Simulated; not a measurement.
# S2, a composed functional: a self-consistent calculation at fixed positions

Program: an electronic-structure code (development build), plane waves with its own PAW datasets. The system is an isolated atom, molecule or cluster in a periodic box.

## Input

Lengths are in Å, energies in eV and positions fractional. Keys for the starting density, mixing and convergence are left out.

```yaml
crystal:
  lattice:
    - [11.452857, 0.0, 0.0]
    - [0.0, 11.594242, 0.0]
    - [0.0, 0.0, 10.164809]
  atoms:
    - { symbol: S, position: [0.563925282, 0.562533348, 0.520861045], spin: 1.0 }
    - { symbol: S, position: [0.436074718, 0.437466652, 0.479138955], spin: 1.0 }
kpoints:
  mp_grid: { grid: [1, 1, 1], shift: [0.0, 0.0, 0.0] }
magnetization:
  spin_polarized: true
scf:
  occupations: { method: fermi_dirac }
hamiltonian:
  pseudopotentials: { kind: paw }
  xc: { exchange: r2scan, correlation: pbesol }
basis:
  ecutwfc: 500
```

## Result

- Free energy: -1815.3035 eV per cell, -907.6517 eV per atom (its zero depends on the PAW datasets)
- Energy extrapolated to zero smearing: -1815.3033 eV per cell
- Valence electrons: 12
- k-points at the start of the run: 1
- Spin: collinear
- Total spin moment of the cell: about 2.0 μB

Electrons near each atom are the smooth valence density's integral over a sphere (radii in Å: S 1.32). The spheres may overlap, only waves up to 11 Å⁻¹ are summed, and the values aren't ionic charges. The spin moments are the program's own, from other spheres that don't overlap.

| Atom | Electrons | Spin moment, μB |
|---|---|---|
| S 1 | 5.06 | 0.52 |
| S 2 | 5.06 | 0.52 |

Long-wave Fourier components of the smooth valence density, as its integral over the cell times exp(-iG·r), in electrons:

| h k l | d, Å | Re | Im |
|---|---|---|---|
| 0 1 0 | 11.594 | -10.5 | 0.00 |
| 1 0 0 | 11.453 | -10.4 | 0.00 |
| 0 0 1 | 10.165 | -11.0 | 0.00 |
| 1 1 0 | 8.148 | 7.54 | 0.00 |
| 1 -1 0 | 8.148 | 10.6 | 0.00 |
| 0 1 1 | 7.643 | 9.09 | 0.00 |
| 0 1 -1 | 7.643 | 10.1 | 0.00 |
| 1 0 1 | 7.602 | 9.03 | 0.00 |
| 1 0 -1 | 7.602 | 10.0 | 0.00 |
| 1 1 1 | 6.357 | -6.02 | 0.00 |
| 1 1 -1 | 6.357 | -7.80 | 0.00 |
| 1 -1 1 | 6.357 | -9.71 | 0.00 |
| 1 -1 -1 | 6.357 | -9.73 | 0.00 |
| 0 2 0 | 5.797 | 6.75 | 0.00 |

This state isn't known to be the ground state.
